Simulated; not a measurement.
# Co3S6Mn, r2SCAN: a self-consistent calculation at fixed positions

Program: an electronic-structure code (development build), plane waves with its own PAW datasets. The cell is a known structure type with other elements put in, at an estimated volume. It was generated, and needn't be a real material.

## Input

Lengths are in Å, energies in eV and positions fractional. Keys for the starting density, mixing and convergence are left out.

```yaml
crystal:
  lattice:
    - [5.75001749, 0.0, 0.0]
    - [-2.87500825, 4.97966137, 0.0]
    - [-2.87500825, 1.65988679, 5.53488038]
  atoms:
    - { symbol: Co, position: [0.337, 0.663, 0.011] }
    - { symbol: Co, position: [0.663, 0.337, 0.989] }
    - { symbol: S, position: [0.583, 0.76, 0.741] }
    - { symbol: S, position: [0.24, 0.082, 0.741] }
    - { symbol: S, position: [0.918, 0.417, 0.741] }
    - { symbol: S, position: [0.417, 0.24, 0.259] }
    - { symbol: S, position: [0.76, 0.918, 0.259] }
    - { symbol: S, position: [0.082, 0.583, 0.259] }
    - { symbol: Co, position: [0.0, 0.0, 0.0] }
    - { symbol: Mn, position: [0.5, 0.5, 0.5] }
kpoints:
  mp_grid: { grid: [4, 4, 3], shift: [0.5, 0.5, 0.5] }
magnetization:
  spin_polarized: false
scf:
  occupations: { method: fermi_dirac }
  lower_state_search: "off"
hamiltonian:
  pseudopotentials: { kind: paw }
  xc: r2scan
basis:
  ecutwfc: 500
```

## Result

- Free energy: -24736.0586 eV per cell, -2473.6059 eV per atom (its zero depends on the PAW datasets)
- Energy extrapolated to zero smearing: -24735.9576 eV per cell
- Valence electrons: 102
- k-points at the start of the run: 24
- Spin: not polarised

Electrons near each atom are the smooth valence density's integral over a sphere (radii in Å: Co 1.39, S 1.32, Mn 1.40). The spheres may overlap, only waves up to 11 Å⁻¹ are summed, and the values aren't ionic charges.

| Atom | Electrons |
|---|---|
| Co 1 | 16.70 |
| Co 2 | 16.70 |
| S 3 | 5.33 |
| S 4 | 5.33 |
| S 5 | 5.33 |
| S 6 | 5.33 |
| S 7 | 5.33 |
| S 8 | 5.33 |
| Co 9 | 16.75 |
| Mn 10 | 14.82 |

Long-wave Fourier components of the smooth valence density, as its integral over the cell times exp(-iG·r), in electrons:

| h k l | d, Å | Re | Im |
|---|---|---|---|
| 0 0 1 | 5.535 | 31.1 | 0.00 |
| 0 1 0 | 4.770 | -12.7 | 0.00 |
| 1 0 0 | 4.770 | -12.7 | 0.00 |
| 1 -1 -1 | 4.770 | -12.7 | 0.00 |
| 0 1 1 | 4.270 | 13.3 | 0.00 |
| 1 0 -1 | 4.270 | 13.3 | 0.00 |
| 1 -1 0 | 4.270 | 13.3 | 0.00 |
| 0 1 -1 | 3.189 | 8.71 | 0.00 |
| 1 0 1 | 3.189 | 8.71 | 0.00 |
| 1 -1 -2 | 3.189 | 8.71 | 0.00 |
| 1 1 0 | 2.875 | 39.8 | 0.00 |
| 1 -2 -1 | 2.875 | 39.8 | 0.00 |
| 2 -1 -1 | 2.875 | 39.8 | 0.00 |
| 0 0 2 | 2.767 | 32.5 | 0.00 |

This state isn't known to be the ground state.
